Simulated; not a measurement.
# N4S4Dy2C4, a composed functional: a self-consistent calculation at fixed positions

Program: an electronic-structure code (development build), plane waves with its own PAW datasets. The cell is a known structure type with other elements put in, at an estimated volume. It was generated, and needn't be a real material.

## Input

Lengths are in Å, energies in eV and positions fractional. Keys for the starting density, mixing and convergence are left out.

```yaml
crystal:
  lattice:
    - [4.874933, 3.27914, 0.0]
    - [4.874933, -3.27914, 0.0]
    - [0.182552, 0.0, -8.106506]
  atoms:
    - { symbol: "N", position: [0.7204, 0.1626, 0.4471] }
    - { symbol: "N", position: [0.8374, 0.2796, 0.0529] }
    - { symbol: "N", position: [0.2796, 0.8374, 0.5529] }
    - { symbol: "N", position: [0.1626, 0.7204, 0.9471] }
    - { symbol: S, position: [0.2433, 0.3501, 0.3261] }
    - { symbol: S, position: [0.6499, 0.7567, 0.1739] }
    - { symbol: S, position: [0.7567, 0.6499, 0.6739] }
    - { symbol: S, position: [0.3501, 0.2433, 0.8261] }
    - { symbol: Dy, position: [0.098, 0.902, 0.25] }
    - { symbol: Dy, position: [0.902, 0.098, 0.75] }
    - { symbol: C, position: [0.5198, 0.2412, 0.3972] }
    - { symbol: C, position: [0.7588, 0.4802, 0.1028] }
    - { symbol: C, position: [0.4802, 0.7588, 0.6028] }
    - { symbol: C, position: [0.2412, 0.5198, 0.8972] }
kpoints:
  mp_grid: { grid: [4, 4, 3], shift: [0.0, 0.0, 0.0] }
magnetization:
  spin_polarized: false
scf:
  occupations: { method: fermi_dirac, width: 0.1109 }
  lower_state_search: "off"
hamiltonian:
  pseudopotentials: { kind: paw }
  xc: { exchange: { b88: 0.76, slater: 0.24 }, correlation: pbe }
basis:
  ecutwfc: 420
```

## Result

- Free energy: -27203.1174 eV per cell, -1943.0798 eV per atom (its zero depends on the PAW datasets)
- Energy extrapolated to zero smearing: -27202.1979 eV per cell
- Valence electrons: 100
- k-points at the start of the run: 17
- Spin: not polarised

Electrons near each atom are the smooth valence density's integral over a sphere (radii in Å: N 1.02, S 1.32, Dy 1.40, C 1.06). The spheres may overlap, only waves up to 11 Å⁻¹ are summed, and the values aren't ionic charges.

| Atom | Electrons |
|---|---|
| N 1 | 5.34 |
| N 2 | 5.34 |
| N 3 | 5.34 |
| N 4 | 5.34 |
| S 5 | 5.69 |
| S 6 | 5.69 |
| S 7 | 5.69 |
| S 8 | 5.69 |
| Dy 9 | 17.80 |
| Dy 10 | 17.80 |
| C 11 | 4.88 |
| C 12 | 4.88 |
| C 13 | 4.88 |
| C 14 | 4.88 |

Long-wave Fourier components of the smooth valence density, as its integral over the cell times exp(-iG·r), in electrons:

| h k l | d, Å | Re | Im |
|---|---|---|---|
| 0 1 0 | 5.441 | 19.2 | 0.00 |
| 1 0 0 | 5.441 | 19.2 | 0.00 |
| 1 1 0 | 4.874 | 31.7 | 0.00 |
| 0 1 1 | 4.544 | 2.30 | 0.00 |
| 1 0 1 | 4.544 | -2.30 | 0.00 |
| 0 1 -1 | 4.492 | -18.7 | 0.00 |
| 1 0 -1 | 4.492 | 18.7 | 0.00 |
| 0 0 2 | 4.053 | -22.8 | 0.00 |
| 1 -1 0 | 3.279 | 3.28 | 0.00 |
| 0 1 2 | 3.270 | -7.12 | 0.00 |
| 1 0 2 | 3.270 | -7.12 | 0.00 |
| 0 1 -2 | 3.231 | -31.2 | 0.00 |
| 1 0 -2 | 3.231 | -31.2 | 0.00 |
| 1 1 2 | 3.151 | -32.3 | 0.00 |

This state isn't known to be the ground state.
